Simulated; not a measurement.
# Be2O2, r2SCAN: a self-consistent calculation at fixed positions

Program: an electronic-structure code (development build), plane waves with its own PAW datasets. The cell is strained, with displaced atoms. It was generated, and needn't be a real material.

## Input

Lengths are in Å, energies in eV and positions fractional. Keys for the starting density, mixing and convergence are left out.

```yaml
crystal:
  lattice:
    - [2.785289, -0.084546, -0.02536]
    - [-1.465864, 2.369162, 0.019065]
    - [-0.04117, 0.011968, 4.322553]
  atoms:
    - { symbol: Be, position: [0.67261, 0.348386, 0.004005] }
    - { symbol: Be, position: [0.324678, 0.655627, 0.496385] }
    - { symbol: O, position: [0.670552, 0.352107, 0.368676] }
    - { symbol: O, position: [0.322687, 0.663556, 0.87953] }
kpoints:
  mp_grid: { grid: [8, 8, 4], shift: [0.0, 0.0, 0.0] }
magnetization:
  spin_polarized: false
scf:
  occupations: { method: tetrahedron }
  lower_state_search: "off"
hamiltonian:
  pseudopotentials: { kind: paw }
  xc: r2scan
basis:
  ecutwfc: 500
```

## Result

- Free energy: -1330.3855 eV per cell, -332.5964 eV per atom (its zero depends on the PAW datasets)
- Valence electrons: 16
- k-points at the start of the run: 132
- Spin: not polarised

Electrons near each atom are the smooth valence density's integral over a sphere (radii in Å: Be 1.31, O 0.95). The spheres may overlap, only waves up to 11 Å⁻¹ are summed, and the values aren't ionic charges.

| Atom | Electrons |
|---|---|
| Be 1 | 4.50 |
| Be 2 | 4.15 |
| O 3 | 5.98 |
| O 4 | 5.96 |

Long-wave Fourier components of the smooth valence density, as the integral over the cell of the density times exp(-iG·r), in electrons:

| h k l | d, Å | Re | Im |
|---|---|---|---|
| 0 0 1 | 4.322 | 0.27 | -0.30 |
| 1 -1 0 | 2.454 | -4.07 | -0.29 |
| 1 0 0 | 2.324 | -3.63 | -0.06 |
| 0 1 0 | 2.324 | -4.43 | 0.20 |
| 0 0 2 | 2.161 | 0.22 | 6.87 |
| 1 -1 -1 | 2.151 | 3.91 | 4.16 |
| 1 -1 1 | 2.117 | -4.56 | 3.67 |
| 1 0 -1 | 2.058 | -4.08 | -3.98 |
| 0 1 1 | 2.051 | -3.70 | 3.83 |
| 0 1 -1 | 2.043 | 3.87 | 3.25 |
| 1 0 1 | 2.036 | 4.04 | -3.61 |
| 1 -1 -2 | 1.637 | -0.15 | 2.37 |
| 1 -1 2 | 1.607 | 0.14 | -1.76 |
| 1 0 -2 | 1.593 | 0.01 | 1.61 |

This state isn't known to be the ground state.
